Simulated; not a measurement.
# Br2O6Nb2, RPBE with spin-orbit coupling: a self-consistent calculation at fixed positions

Program: an electronic-structure code (development build), plane waves with its own PAW datasets. The cell is a known structure type with other elements put in, then strained and with its atoms displaced. It was generated, and needn't be a real material.

## Input

Lengths are in Å, energies in eV and positions fractional. Keys for the starting density, mixing and convergence are left out.

```yaml
crystal:
  lattice:
    - [2.776075, 4.886727, -0.127439]
    - [-2.647317, 4.812389, -0.052612]
    - [-0.105065, -3.319374, 4.538121]
  atoms:
    - { symbol: Br, position: [0.97961, 0.003847, 0.984401] }
    - { symbol: Br, position: [0.498489, 0.506305, 0.479818] }
    - { symbol: O, position: [0.482669, 0.451992, 0.877833] }
    - { symbol: O, position: [0.966195, 0.463889, 0.880101] }
    - { symbol: O, position: [0.43935, 0.953635, 0.893241] }
    - { symbol: O, position: [0.436562, 0.964341, 0.405759] }
    - { symbol: O, position: [0.936874, 0.022821, 0.379814] }
    - { symbol: O, position: [0.97874, 0.442841, 0.35632] }
    - { symbol: Nb, position: [0.218739, 0.24042, 0.678852] }
    - { symbol: Nb, position: [0.717708, 0.733697, 0.171246] }
kpoints:
  mp_grid: { grid: [4, 4, 4], shift: [0.0, 0.0, 0.5] }
magnetization:
  noncollinear: true
  spin_orbit: true
scf:
  occupations: { method: fermi_dirac }
hamiltonian:
  pseudopotentials: { kind: paw_fr }
  xc: rpbe
total_charge: -1
basis:
  ecutwfc: 420
```

## Result

- Free energy: -18098.5108 eV per cell, -1809.8511 eV per atom (its zero depends on the PAW datasets)
- Energy extrapolated to zero smearing: -18098.3823 eV per cell
- Valence electrons: 77
- k-points at the start of the run: 32
- Spin: spinor wavefunctions, with every site's spin moment under 0.01 μB

Electrons near each atom are the smooth valence density's integral over a sphere (radii in Å: Br 1.40, O 0.95, Nb 1.40). The spheres may overlap, only waves up to 11 Å⁻¹ are summed, and the values aren't ionic charges.

| Atom | Electrons |
|---|---|
| Br 1 | 6.17 |
| Br 2 | 6.15 |
| O 3 | 5.83 |
| O 4 | 5.81 |
| O 5 | 5.82 |
| O 6 | 5.74 |
| O 7 | 5.79 |
| O 8 | 5.83 |
| Nb 9 | 12.75 |
| Nb 10 | 12.21 |

Long-wave Fourier components of the smooth valence density, as its integral over the cell times exp(-iG·r), in electrons:

| h k l | d, Å | Re | Im |
|---|---|---|---|
| 1 1 -1 | 4.613 | 0.18 | 1.17 |
| 0 0 1 | 4.474 | 0.69 | -0.04 |
| 1 0 0 | 4.448 | 0.09 | -0.25 |
| 0 1 0 | 4.425 | -0.10 | -2.66 |
| 1 0 -1 | 3.976 | -16.0 | 10.4 |
| 1 1 0 | 3.861 | -15.4 | -11.5 |
| 0 1 -1 | 3.829 | -15.0 | 11.1 |
| 1 1 -2 | 2.808 | 7.75 | -3.71 |
| 2 1 -1 | 2.808 | 8.70 | 0.71 |
| 1 2 -1 | 2.744 | 9.03 | 0.66 |
| 0 1 1 | 2.734 | 8.08 | 1.60 |
| 1 -1 0 | 2.710 | 7.55 | 3.09 |
| 1 0 1 | 2.695 | 9.90 | 0.95 |
| 2 1 -2 | 2.429 | 4.23 | 5.49 |

This state isn't known to be the ground state.
